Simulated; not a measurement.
# Ni2Se4, PBE: a self-consistent calculation at fixed positions

Program: an electronic-structure code (development build), plane waves with its own PAW datasets. The cell is a known structure type with other elements put in, then strained and with its atoms displaced. It was generated, and needn't be a real material.

## Input

Lengths are in Å, energies in eV and positions fractional. Keys for the starting density, mixing and convergence are left out.

```yaml
crystal:
  lattice:
    - [3.540596, 0.060258, 0.006283]
    - [0.07939, 4.700269, 0.057392]
    - [0.010048, 0.069672, 5.635477]
  atoms:
    - { symbol: Ni, position: [0.008978, 0.978618, 0.01074], spin: 2, spin_axis: [-0.72705, -0.2347, -0.64523] }
    - { symbol: Ni, position: [0.512013, 0.503524, 0.492515], spin: 2, spin_axis: [0.00263, 0.86711, 0.49811] }
    - { symbol: Se, position: [0.002168, 0.185946, 0.383868] }
    - { symbol: Se, position: [0.493284, 0.292365, 0.888224] }
    - { symbol: Se, position: [0.017651, 0.797762, 0.626861] }
    - { symbol: Se, position: [0.503057, 0.706928, 0.119987] }
kpoints:
  mp_grid: { grid: [5, 4, 3], shift: [0.5, 0.5, 0.0] }
magnetization:
  noncollinear: true
  spin_orbit: false
scf:
  occupations: { method: fermi_dirac }
hamiltonian:
  pseudopotentials: { kind: paw }
  xc: pbe
basis:
  ecutwfc: 420
```

## Result

- Free energy: -33556.0916 eV per cell, -5592.6819 eV per atom (its zero depends on the PAW datasets)
- Energy extrapolated to zero smearing: -33556.0345 eV per cell
- Valence electrons: 100
- k-points at the start of the run: 30
- Spin: spinor wavefunctions, with every site's spin moment under 0.01 μB

Electrons near each atom are the smooth valence density's integral over a sphere (radii in Å: Ni 1.38, Se 1.40). The spheres may overlap, only waves up to 11 Å⁻¹ are summed, and the values aren't ionic charges.

| Atom | Electrons |
|---|---|
| Ni 1 | 18.31 |
| Ni 2 | 18.12 |
| Se 3 | 15.33 |
| Se 4 | 15.22 |
| Se 5 | 15.32 |
| Se 6 | 15.39 |

Long-wave Fourier components of the smooth valence density, as its integral over the cell times exp(-iG·r), in electrons:

| h k l | d, Å | Re | Im |
|---|---|---|---|
| 0 0 1 | 5.634 | 0.65 | -1.74 |
| 0 1 0 | 4.697 | 1.95 | 2.93 |
| 0 1 1 | 3.652 | 18.6 | 0.71 |
| 0 1 -1 | 3.565 | 18.5 | 2.18 |
| 1 0 0 | 3.539 | -0.05 | -1.47 |
| 1 0 1 | 3.001 | -3.39 | -0.42 |
| 1 0 -1 | 2.993 | -5.73 | -1.67 |
| 1 1 0 | 2.874 | 39.8 | -0.28 |
| 0 0 2 | 2.817 | 29.5 | -0.70 |
| 1 -1 0 | 2.782 | 38.2 | -3.84 |
| 1 1 1 | 2.578 | -27.0 | 1.67 |
| 1 1 -1 | 2.542 | 22.7 | 4.40 |
| 1 -1 -1 | 2.506 | -24.5 | 0.77 |
| 1 -1 1 | 2.482 | 24.1 | -4.59 |

This state isn't known to be the ground state.
